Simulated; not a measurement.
# Dy2P2O8, PBE: a self-consistent calculation at fixed positions

Program: an electronic-structure code (development build), plane waves with its own PAW datasets. The cell is disordered. It was generated, and needn't be a real material.

## Input

Lengths are in Å, energies in eV and positions fractional. Keys for the starting density, mixing and convergence are left out.

```yaml
crystal:
  lattice:
    - [5.347914, 0.595839, -0.139281]
    - [0.398213, 5.263228, -1.240213]
    - [0.229391, 0.116184, 5.645944]
  atoms:
    - { symbol: Dy, position: [0.148509, 0.912832, 0.222683] }
    - { symbol: Dy, position: [0.587301, 0.876137, 0.684475] }
    - { symbol: P, position: [0.643638, 0.259728, 0.296524] }
    - { symbol: P, position: [0.258188, 0.33656, 0.002449] }
    - { symbol: O, position: [0.103418, 0.134123, 0.698181] }
    - { symbol: O, position: [0.653602, 0.866433, 0.154477] }
    - { symbol: O, position: [0.883097, 0.4654, 0.156055] }
    - { symbol: O, position: [0.207489, 0.624085, 0.705292] }
    - { symbol: O, position: [0.847862, 0.367236, 0.6108] }
    - { symbol: O, position: [0.339731, 0.295622, 0.548215] }
    - { symbol: O, position: [0.005411, 0.563811, 0.452052] }
    - { symbol: O, position: [0.942931, 0.587686, 0.889922] }
kpoints:
  mp_grid: { grid: [4, 4, 3], shift: [0.0, 0.0, 0.0] }
magnetization:
  spin_polarized: false
scf:
  occupations: { method: fermi_dirac }
  lower_state_search: "off"
hamiltonian:
  pseudopotentials: { kind: paw }
  xc: pbe
basis:
  ecutwfc: 420
```

## Result

- Free energy: -27234.3440 eV per cell, -2269.5287 eV per atom (its zero depends on the PAW datasets)
- Energy extrapolated to zero smearing: -27233.5267 eV per cell
- Valence electrons: 98
- k-points at the start of the run: 26
- Spin: not polarised

Electrons near each atom are the smooth valence density's integral over a sphere (radii in Å: Dy 1.40, P 1.39, O 0.95). The spheres may overlap, only waves up to 11 Å⁻¹ are summed, and the values aren't ionic charges.

| Atom | Electrons |
|---|---|
| Dy 1 | 17.76 |
| Dy 2 | 17.72 |
| P 3 | 4.39 |
| P 4 | 4.30 |
| O 5 | 5.43 |
| O 6 | 5.47 |
| O 7 | 5.45 |
| O 8 | 5.38 |
| O 9 | 5.38 |
| O 10 | 5.42 |
| O 11 | 5.38 |
| O 12 | 5.42 |

Long-wave Fourier components of the smooth valence density, as its integral over the cell times exp(-iG·r), in electrons:

| h k l | d, Å | Re | Im |
|---|---|---|---|
| 0 0 1 | 5.522 | -8.77 | 3.66 |
| 1 0 0 | 5.280 | 10.7 | -4.33 |
| 0 1 0 | 5.205 | 7.45 | 12.3 |
| 0 1 -1 | 4.267 | 0.20 | 10.7 |
| 1 1 0 | 4.129 | -17.7 | -8.14 |
| 1 0 1 | 3.930 | -0.95 | -11.3 |
| 1 0 -1 | 3.712 | 10.2 | 12.3 |
| 1 1 -1 | 3.522 | 4.17 | 18.7 |
| 0 1 1 | 3.441 | 1.78 | -0.19 |
| 1 -1 0 | 3.393 | -11.3 | -2.65 |
| 1 -1 1 | 3.147 | -21.4 | -7.33 |
| 1 1 1 | 3.126 | 1.90 | -19.6 |
| 0 0 2 | 2.761 | -20.7 | -24.6 |
| 1 -1 -1 | 2.688 | 23.2 | -2.82 |

This state isn't known to be the ground state.
